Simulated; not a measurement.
# Si2ThMn2, r2SCAN: a self-consistent calculation at fixed positions

Program: an electronic-structure code (development build), plane waves with its own PAW datasets. The cell is strained, with displaced atoms. It was generated, and needn't be a real material.

## Input

Lengths are in Å, energies in eV and positions fractional. Keys for the starting density, mixing and convergence are left out.

```yaml
crystal:
  lattice:
    - [-0.097776, 4.041873, -0.060616]
    - [3.997543, -0.097776, -0.043672]
    - [2.006932, 2.051229, -5.248432]
  atoms:
    - { symbol: Si, position: [0.360554, 0.394459, 0.231684] }
    - { symbol: Si, position: [0.596316, 0.633642, 0.756114] }
    - { symbol: Th, position: [0.00031, 0.019453, 0.985458] }
    - { symbol: Mn, position: [0.773267, 0.219396, 0.491645] }
    - { symbol: Mn, position: [0.246711, 0.770832, 0.481086] }
kpoints:
  mp_grid: { grid: [5, 5, 4], shift: [0.5, 0.5, 0.5] }
magnetization:
  spin_polarized: false
scf:
  occupations: { method: fermi_dirac }
  lower_state_search: "off"
hamiltonian:
  pseudopotentials: { kind: paw }
  xc: r2scan
basis:
  ecutwfc: 500
```

## Result

- Free energy: -22331.6875 eV per cell, -4466.3375 eV per atom (its zero depends on the PAW datasets)
- Energy extrapolated to zero smearing: -22331.5713 eV per cell
- Valence electrons: 50
- k-points at the start of the run: 50
- Spin: not polarised

Electrons near each atom are the smooth valence density's integral over a sphere (radii in Å: Si 1.40, Th 1.40, Mn 1.40). The spheres may overlap, only waves up to 11 Å⁻¹ are summed, and the values aren't ionic charges.

| Atom | Electrons |
|---|---|
| Si 1 | 3.84 |
| Si 2 | 3.80 |
| Th 3 | 8.55 |
| Mn 4 | 14.81 |
| Mn 5 | 14.75 |

Long-wave Fourier components of the smooth valence density, as its integral over the cell times exp(-iG·r), in electrons:

| h k l | d, Å | Re | Im |
|---|---|---|---|
| 0 0 1 | 5.194 | -17.9 | -1.52 |
| 1 0 1 | 3.803 | 0.24 | -0.04 |
| 0 1 1 | 3.756 | -0.09 | -0.40 |
| 1 0 0 | 3.724 | 4.89 | -0.51 |
| 0 1 0 | 3.699 | 6.66 | -0.34 |
| 1 -1 0 | 2.911 | -14.3 | 2.80 |
| 1 1 1 | 2.772 | -14.9 | -1.01 |
| 1 0 2 | 2.669 | 6.65 | 1.04 |
| 0 1 2 | 2.646 | 5.51 | 0.51 |
| 0 0 2 | 2.597 | 19.7 | 3.59 |
| 1 0 -1 | 2.589 | 2.48 | -0.01 |
| 0 1 -1 | 2.587 | -0.29 | -0.47 |
| 1 -1 1 | 2.546 | 20.3 | 0.38 |
| 1 -1 -1 | 2.534 | 20.3 | -3.16 |

This state isn't known to be the ground state.
